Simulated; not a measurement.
# ClAs4O6Sr, r2SCAN: a self-consistent calculation at fixed positions

Program: an electronic-structure code (development build), plane waves with its own PAW datasets. The cell is a known structure type with other elements put in, at an estimated volume. It was generated, and needn't be a real material.

## Input

Lengths are in Å, energies in eV and positions fractional. Keys for the starting density, mixing and convergence are left out.

```yaml
crystal:
  lattice:
    - [2.573118, 4.456772, 0.0]
    - [-2.573118, 4.456772, 0.0]
    - [0.0, 0.0, 8.935021]
  atoms:
    - { symbol: Cl, position: [0.0, 0.0, 0.0] }
    - { symbol: As, position: [0.3333, 0.3334, 0.21503] }
    - { symbol: As, position: [0.6666, 0.6667, 0.21503] }
    - { symbol: As, position: [0.3333, 0.3334, 0.78497] }
    - { symbol: As, position: [0.6667, 0.6667, 0.78497] }
    - { symbol: O, position: [0.5, 0.5, 0.3209] }
    - { symbol: O, position: [0.5, 0.0, 0.3209] }
    - { symbol: O, position: [0.0, 0.5, 0.3209] }
    - { symbol: O, position: [0.0, 0.5, 0.6791] }
    - { symbol: O, position: [0.5, 0.0, 0.6791] }
    - { symbol: O, position: [0.5, 0.5, 0.6791] }
    - { symbol: Sr, position: [0.0, 0.0, 0.5] }
kpoints:
  mp_grid: { grid: [4, 4, 2], shift: [0.0, 0.0, 0.5] }
magnetization:
  spin_polarized: false
scf:
  occupations: { method: gaussian, width: 0.2534 }
  lower_state_search: "off"
hamiltonian:
  pseudopotentials: { kind: paw }
  xc: r2scan
basis:
  ecutwfc: 500
```

## Result

- Free energy: -27508.9099 eV per cell, -2292.4092 eV per atom (its zero depends on the PAW datasets)
- Energy extrapolated to zero smearing: -27508.8422 eV per cell
- Valence electrons: 113
- k-points at the start of the run: 10
- Spin: not polarised

Electrons near each atom are the smooth valence density's integral over a sphere (radii in Å: Cl 1.28, As 1.40, O 0.95, Sr 1.40). The spheres may overlap, only waves up to 11 Å⁻¹ are summed, and the values aren't ionic charges.

| Atom | Electrons |
|---|---|
| Cl 1 | 6.15 |
| As 2 | 15.42 |
| As 3 | 15.42 |
| As 4 | 15.42 |
| As 5 | 15.42 |
| O 6 | 5.90 |
| O 7 | 5.90 |
| O 8 | 5.90 |
| O 9 | 5.90 |
| O 10 | 5.90 |
| O 11 | 5.90 |
| Sr 12 | 7.88 |

Long-wave Fourier components of the smooth valence density, as its integral over the cell times exp(-iG·r), in electrons:

| h k l | d, Å | Re | Im |
|---|---|---|---|
| 0 0 1 | 8.935 | -4.79 | 0.00 |
| 0 0 2 | 4.468 | -51.1 | 0.00 |
| 1 0 0 | 4.457 | -22.9 | 0.00 |
| 1 1 0 | 4.457 | -22.9 | 0.00 |
| 0 1 0 | 4.457 | -23.0 | 0.01 |
| 1 0 1 | 3.988 | -1.88 | 0.01 |
| 1 0 -1 | 3.988 | -1.87 | -0.01 |
| 1 1 1 | 3.988 | -1.88 | -0.01 |
| 1 1 -1 | 3.988 | -1.87 | 0.01 |
| 0 1 1 | 3.988 | -1.88 | 0.00 |
| 0 1 -1 | 3.988 | -1.88 | 0.00 |
| 1 0 2 | 3.155 | 32.7 | 0.01 |
| 1 0 -2 | 3.155 | 32.7 | 0.00 |
| 1 1 2 | 3.155 | 32.7 | -0.01 |

This state isn't known to be the ground state.
